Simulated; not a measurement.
# Pt3Er3In3, LDA: a self-consistent calculation at fixed positions

Program: an electronic-structure code (development build), plane waves with its own PAW datasets. The cell matches entry 1524356 of the Crystallography Open Database, at 0.991 times its volume per atom.

## Input

Lengths are in Å, energies in eV and positions fractional. Keys for the starting density, mixing and convergence are left out.

```yaml
crystal:
  lattice:
    - [7.547045, 0.0, 0.0]
    - [-3.773523, 6.535937, 0.0]
    - [0.0, 0.0, 3.779007]
  atoms:
    - { symbol: Pt, position: [0.3333, 0.6667, 0.0] }
    - { symbol: Pt, position: [0.6667, 0.3333, 0.0] }
    - { symbol: Er, position: [0.585, 0.0, 0.5] }
    - { symbol: Er, position: [0.415, 0.415, 0.5] }
    - { symbol: Er, position: [0.0, 0.585, 0.5] }
    - { symbol: Pt, position: [0.0, 0.0, 0.5] }
    - { symbol: In, position: [0.245, 0.0, 0.0] }
    - { symbol: In, position: [0.755, 0.755, 0.0] }
    - { symbol: In, position: [0.0, 0.245, 0.0] }
kpoints:
  mp_grid: { grid: [3, 3, 5], shift: [0.0, 0.0, 0.0] }
magnetization:
  spin_polarized: false
scf:
  occupations: { method: gaussian, width: 0.0189 }
  lower_state_search: "off"
hamiltonian:
  pseudopotentials: { kind: paw }
  xc: lda
basis:
  ecutwfc: 420
```

## Result

- Free energy: -88699.5169 eV per cell, -9855.5019 eV per atom (its zero depends on the PAW datasets)
- Energy extrapolated to zero smearing: -88699.5032 eV per cell
- Valence electrons: 159
- k-points at the start of the run: 12
- Spin: not polarised

Electrons near each atom are the smooth valence density's integral over a sphere (radii in Å: Pt 1.40, Er 1.40, In 1.40). The spheres may overlap, only waves up to 11 Å⁻¹ are summed, and the values aren't ionic charges.

| Atom | Electrons |
|---|---|
| Pt 1 | 17.03 |
| Pt 2 | 17.03 |
| Er 3 | 20.09 |
| Er 4 | 20.09 |
| Er 5 | 20.09 |
| Pt 6 | 17.27 |
| In 7 | 11.71 |
| In 8 | 11.71 |
| In 9 | 11.71 |

Long-wave Fourier components of the smooth valence density, as its integral over the cell times exp(-iG·r), in electrons:

| h k l | d, Å | Re | Im |
|---|---|---|---|
| 0 1 0 | 6.536 | -2.20 | 0.00 |
| 1 0 0 | 6.536 | -2.20 | 0.00 |
| 1 -1 0 | 6.536 | -2.22 | 0.00 |
| 0 0 1 | 3.779 | -9.59 | 0.00 |
| 1 1 0 | 3.773 | 10.0 | 13.9 |
| 2 -1 0 | 3.773 | 10.0 | -13.9 |
| 1 -2 0 | 3.773 | 10.0 | 13.9 |
| 0 1 1 | 3.272 | -3.83 | 0.00 |
| 0 1 -1 | 3.272 | -3.83 | 0.00 |
| 1 0 1 | 3.272 | -3.83 | 0.00 |
| 1 0 -1 | 3.272 | -3.83 | 0.00 |
| 1 -1 1 | 3.272 | -3.84 | 0.00 |
| 1 -1 -1 | 3.272 | -3.84 | 0.00 |
| 0 2 0 | 3.268 | 22.0 | 0.00 |

This state isn't known to be the ground state.
